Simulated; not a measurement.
# Ag5Ba2LaS6, PBE: a self-consistent calculation at fixed positions

Program: an electronic-structure code (development build), plane waves with its own PAW datasets. The cell is a slab in vacuum. It was generated, and needn't be a real material.

## Input

Lengths are in Å, energies in eV and positions fractional. Keys for the starting density, mixing and convergence are left out.

```yaml
crystal:
  lattice:
    - [11.014464, 0.0, 0.0]
    - [1.155798, -15.839462, 0.0]
    - [0.0, 0.0, 14.20335]
  atoms:
    - { symbol: Ag, position: [0.742657, 0.358825, 0.103489] }
    - { symbol: Ag, position: [0.258877, 0.324512, 0.091701] }
    - { symbol: Ag, position: [0.999642, 0.346709, 0.101688] }
    - { symbol: Ba, position: [0.290975, 0.09978, 0.103378] }
    - { symbol: Ba, position: [0.713667, 0.592625, 0.102503] }
    - { symbol: La, position: [0.50037, 0.84105, 0.102165] }
    - { symbol: S, position: [0.906859, 0.017227, 0.046415] }
    - { symbol: S, position: [0.098674, 0.226274, 0.02061] }
    - { symbol: S, position: [0.558344, 0.998988, 0.04127] }
    - { symbol: S, position: [0.447946, 0.245979, 0.031439] }
    - { symbol: Ag, position: [0.968882, 0.732798, 0.023496] }
    - { symbol: Ag, position: [0.031851, 0.523634, 0.04459] }
    - { symbol: S, position: [0.744545, 0.777773, 0.059246] }
    - { symbol: S, position: [0.249187, 0.471883, 0.021147] }
kpoints:
  mp_grid: { grid: [2, 2, 1], shift: [0.5, 0.5, 0.0] }
magnetization:
  spin_polarized: false
scf:
  occupations: { method: fermi_dirac }
  lower_state_search: "off"
hamiltonian:
  pseudopotentials: { kind: paw }
  xc: pbe
basis:
  ecutwfc: 420
```

## Result

- Free energy: -61508.4145 eV per cell, -4393.4582 eV per atom (its zero depends on the PAW datasets)
- Energy extrapolated to zero smearing: -61508.0798 eV per cell
- Valence electrons: 162
- k-points at the start of the run: 2
- Spin: not polarised

Electrons near each atom are the smooth valence density's integral over a sphere (radii in Å: Ag 1.40, Ba 1.40, La 1.40, S 1.32). The spheres may overlap, only waves up to 11 Å⁻¹ are summed, and the values aren't ionic charges.

| Atom | Electrons |
|---|---|
| Ag 1 | 17.84 |
| Ag 2 | 17.96 |
| Ag 3 | 17.94 |
| Ba 4 | 7.31 |
| Ba 5 | 7.29 |
| La 6 | 8.17 |
| S 7 | 4.82 |
| S 8 | 5.13 |
| S 9 | 5.07 |
| S 10 | 5.03 |
| Ag 11 | 17.82 |
| Ag 12 | 17.88 |
| S 13 | 5.19 |
| S 14 | 5.06 |

Long-wave Fourier components of the smooth valence density, as its integral over the cell times exp(-iG·r), in electrons:

| h k l | d, Å | Re | Im |
|---|---|---|---|
| 0 1 0 | 15.839 | -37.9 | -24.9 |
| 0 0 1 | 14.203 | 139 | -65.2 |
| 1 0 0 | 10.985 | 37.2 | 0.43 |
| 0 1 1 | 10.575 | -50.9 | -0.70 |
| 0 1 -1 | 10.575 | -13.9 | -35.0 |
| 1 1 0 | 9.351 | -60.0 | -2.35 |
| 1 -1 0 | 8.734 | -8.56 | -1.45 |
| 1 0 1 | 8.690 | 38.1 | -9.70 |
| 1 0 -1 | 8.690 | 32.5 | 8.06 |
| 0 2 0 | 7.920 | -18.4 | 33.3 |
| 1 1 1 | 7.810 | -68.2 | 26.7 |
| 1 1 -1 | 7.810 | -37.7 | -17.5 |
| 1 -1 1 | 7.440 | -5.27 | 2.68 |
| 1 -1 -1 | 7.440 | -9.05 | -7.00 |

This state isn't known to be the ground state.
